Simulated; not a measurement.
# YRbSc2, r2SCAN: a self-consistent calculation at fixed positions

Program: an electronic-structure code (development build), plane waves with its own PAW datasets. The cell is a known structure type with other elements put in, at an estimated volume. It was generated, and needn't be a real material.

## Input

Lengths are in Å, energies in eV and positions fractional. Keys for the starting density, mixing and convergence are left out.

```yaml
crystal:
  lattice:
    - [3.970358, 0.0, 0.0]
    - [-1.985179, 3.438437, 0.0]
    - [-1.985179, 1.146146, 7.469601]
  atoms:
    - { symbol: "Y", position: [0.5, 0.5, 0.5] }
    - { symbol: Rb, position: [0.0, 0.0, 0.0] }
    - { symbol: Sc, position: [0.2309, 0.7691, 0.6927] }
    - { symbol: Sc, position: [0.7691, 0.2309, 0.3073] }
kpoints:
  mp_grid: { grid: [5, 5, 3], shift: [0.0, 0.0, 0.0] }
magnetization:
  spin_polarized: false
scf:
  occupations: { method: fermi_dirac }
  lower_state_search: "off"
hamiltonian:
  pseudopotentials: { kind: paw }
  xc: r2scan
basis:
  ecutwfc: 500
```

## Result

- Free energy: -11413.2607 eV per cell, -2853.3152 eV per atom (its zero depends on the PAW datasets)
- Energy extrapolated to zero smearing: -11413.1746 eV per cell
- Valence electrons: 42
- k-points at the start of the run: 24
- Spin: not polarised

Electrons near each atom are the smooth valence density's integral over a sphere (radii in Å: Y 1.40, Rb 1.40, Sc 1.40). The spheres may overlap, only waves up to 11 Å⁻¹ are summed, and the values aren't ionic charges.

| Atom | Electrons |
|---|---|
| Y 1 | 9.41 |
| Rb 2 | 7.58 |
| Sc 3 | 9.70 |
| Sc 4 | 9.70 |

Long-wave Fourier components of the smooth valence density, as its integral over the cell times exp(-iG·r), in electrons:

| h k l | d, Å | Re | Im |
|---|---|---|---|
| 0 0 1 | 7.470 | -8.95 | 0.00 |
| 0 0 2 | 3.735 | 0.58 | 0.00 |
| 0 1 0 | 3.399 | 0.41 | 0.00 |
| 1 0 0 | 3.399 | 0.41 | 0.00 |
| 1 -1 -1 | 3.399 | 0.42 | 0.00 |
| 0 1 1 | 3.287 | -2.63 | 0.00 |
| 1 0 -1 | 3.287 | -2.63 | 0.00 |
| 1 -1 0 | 3.287 | -2.63 | 0.00 |
| 0 1 -1 | 2.930 | 19.8 | 0.00 |
| 1 -1 -2 | 2.930 | 19.8 | 0.00 |
| 1 0 1 | 2.930 | 19.8 | 0.00 |
| 0 1 2 | 2.728 | 5.71 | 0.00 |
| 1 0 -2 | 2.728 | 5.71 | 0.00 |
| 1 -1 1 | 2.728 | 5.71 | 0.00 |

This state isn't known to be the ground state.
